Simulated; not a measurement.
# F2Br6, a composed functional: a self-consistent calculation at fixed positions

Program: an electronic-structure code (development build), plane waves with its own PAW datasets. The cell is a known structure type with other elements put in, at an estimated volume, with no exact symmetry. It was generated, and needn't be a real material.

## Input

Lengths are in Å, energies in eV and positions fractional. Keys for the starting density, mixing and convergence are left out.

```yaml
crystal:
  lattice:
    - [3.76794421, 6.42518966, -0.09310257]
    - [-3.72649906, 6.40126136, -0.1857795]
    - [0.05129558, -0.08911934, 4.11400096]
  atoms:
    - { symbol: F, position: [0.320472, 0.32734, 0.219448] }
    - { symbol: F, position: [0.666778, 0.662188, 0.722511] }
    - { symbol: Br, position: [0.3661, 0.891646, 0.256316] }
    - { symbol: Br, position: [0.076708, 0.289811, 0.710293] }
    - { symbol: Br, position: [0.729943, 0.354459, 0.26376] }
    - { symbol: Br, position: [0.622331, 0.119531, 0.760323] }
    - { symbol: Br, position: [0.912643, 0.677245, 0.260186] }
    - { symbol: Br, position: [0.275791, 0.613313, 0.757124] }
kpoints:
  mp_grid: { grid: [3, 3, 5], shift: [0.0, 0.5, 0.0] }
magnetization:
  spin_polarized: false
scf:
  occupations: { method: fermi_dirac }
  lower_state_search: "off"
hamiltonian:
  pseudopotentials: { kind: paw }
  xc: { exchange: pbe, correlation: lda }
total_charge: -2
basis:
  ecutwfc: 420
```

## Result

- Free energy: -18558.7411 eV per cell, -2319.8426 eV per atom (its zero depends on the PAW datasets)
- Energy extrapolated to zero smearing: -18558.5213 eV per cell
- Valence electrons: 58
- k-points at the start of the run: 23
- Spin: not polarised

Electrons near each atom are the smooth valence density's integral over a sphere (radii in Å: F 0.96, Br 1.40). The spheres may overlap, only waves up to 11 Å⁻¹ are summed, and the values aren't ionic charges.

| Atom | Electrons |
|---|---|
| F 1 | 6.61 |
| F 2 | 6.60 |
| Br 3 | 5.93 |
| Br 4 | 5.92 |
| Br 5 | 5.93 |
| Br 6 | 5.94 |
| Br 7 | 5.91 |
| Br 8 | 5.92 |

Long-wave Fourier components of the smooth valence density, as its integral over the cell times exp(-iG·r), in electrons:

| h k l | d, Å | Re | Im |
|---|---|---|---|
| 1 0 0 | 6.489 | -5.89 | -0.20 |
| 0 1 0 | 6.448 | -9.78 | -1.69 |
| 1 1 0 | 6.409 | -7.16 | -0.93 |
| 0 0 1 | 4.110 | -1.27 | -0.09 |
| 1 -1 0 | 3.746 | 0.80 | 0.05 |
| 2 1 0 | 3.723 | 2.60 | 0.08 |
| 1 2 0 | 3.700 | 6.78 | -0.92 |
| 0 1 -1 | 3.536 | 4.42 | -0.76 |
| 1 1 -1 | 3.530 | -2.51 | 1.85 |
| 1 0 -1 | 3.473 | 3.99 | -1.04 |
| 1 0 1 | 3.472 | -5.93 | -2.48 |
| 0 1 1 | 3.400 | -3.66 | -1.44 |
| 1 1 1 | 3.393 | 3.49 | 3.90 |
| 2 0 0 | 3.244 | -9.63 | -0.07 |

This state isn't known to be the ground state.
